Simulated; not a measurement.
# Ba2Cu2S4, RPBE with spin-orbit coupling: a self-consistent calculation at fixed positions

Program: an electronic-structure code (development build), plane waves with its own PAW datasets. The cell is a known structure type with other elements put in, at an estimated volume. It was generated, and needn't be a real material.

## Input

Lengths are in Å, energies in eV and positions fractional. Keys for the starting density, mixing and convergence are left out.

```yaml
crystal:
  lattice:
    - [4.61860339, 0.0, 0.0]
    - [0.0, 9.03204741, 0.0]
    - [0.03500867, 0.0, 4.62214999]
  atoms:
    - { symbol: Ba, position: [0.75, 0.1976, 0.25] }
    - { symbol: Ba, position: [0.25, 0.8024, 0.75] }
    - { symbol: Cu, position: [0.75, 0.5938, 0.25], spin: 1, spin_axis: [0.00757, 0.0, 0.99997] }
    - { symbol: Cu, position: [0.25, 0.4062, 0.75], spin: 1, spin_axis: [0.00757, 0.0, 0.99997] }
    - { symbol: S, position: [0.75, 0.849, 0.25] }
    - { symbol: S, position: [0.25, 0.151, 0.75] }
    - { symbol: S, position: [0.25, 0.5, 0.25] }
    - { symbol: S, position: [0.75, 0.5, 0.75] }
kpoints:
  mp_grid: { grid: [4, 2, 4], shift: [0.0, 0.5, 0.0] }
magnetization:
  noncollinear: true
  spin_orbit: true
scf:
  occupations: { method: fermi_dirac }
hamiltonian:
  pseudopotentials: { kind: paw_fr }
  xc: rpbe
basis:
  ecutwfc: 420
```

## Result

- Free energy: -28820.6367 eV per cell, -3602.5796 eV per atom (its zero depends on the PAW datasets)
- Energy extrapolated to zero smearing: -28820.5707 eV per cell
- Valence electrons: 82
- k-points at the start of the run: 10
- Spin: spinor wavefunctions, with every site's spin moment under 0.01 μB

Electrons near each atom are the smooth valence density's integral over a sphere (radii in Å: Ba 1.40, Cu 1.40, S 1.32). The spheres may overlap, only waves up to 11 Å⁻¹ are summed, and the values aren't ionic charges.

| Atom | Electrons |
|---|---|
| Ba 1 | 7.33 |
| Ba 2 | 7.33 |
| Cu 3 | 18.54 |
| Cu 4 | 18.54 |
| S 5 | 5.36 |
| S 6 | 5.36 |
| S 7 | 5.31 |
| S 8 | 5.31 |

Long-wave Fourier components of the smooth valence density, as its integral over the cell times exp(-iG·r), in electrons:

| h k l | d, Å | Re | Im |
|---|---|---|---|
| 0 1 0 | 9.032 | -29.4 | 0.00 |
| 0 2 0 | 4.516 | 9.01 | 0.00 |
| 0 1 1 | 4.115 | 14.5 | 0.00 |
| 0 1 -1 | 4.115 | -14.5 | 0.00 |
| 1 1 0 | 4.112 | -14.5 | 0.00 |
| 1 -1 0 | 4.112 | 14.5 | 0.00 |
| 1 0 1 | 3.280 | 38.2 | 0.00 |
| 1 0 -1 | 3.255 | -38.0 | 0.00 |
| 0 2 1 | 3.230 | -26.6 | 0.00 |
| 0 2 -1 | 3.230 | 26.6 | 0.00 |
| 1 2 0 | 3.229 | 26.6 | 0.00 |
| 1 -2 0 | 3.229 | -26.6 | 0.00 |
| 1 1 1 | 3.083 | -13.3 | 0.00 |
| 1 -1 1 | 3.083 | -13.3 | 0.00 |

This state isn't known to be the ground state.
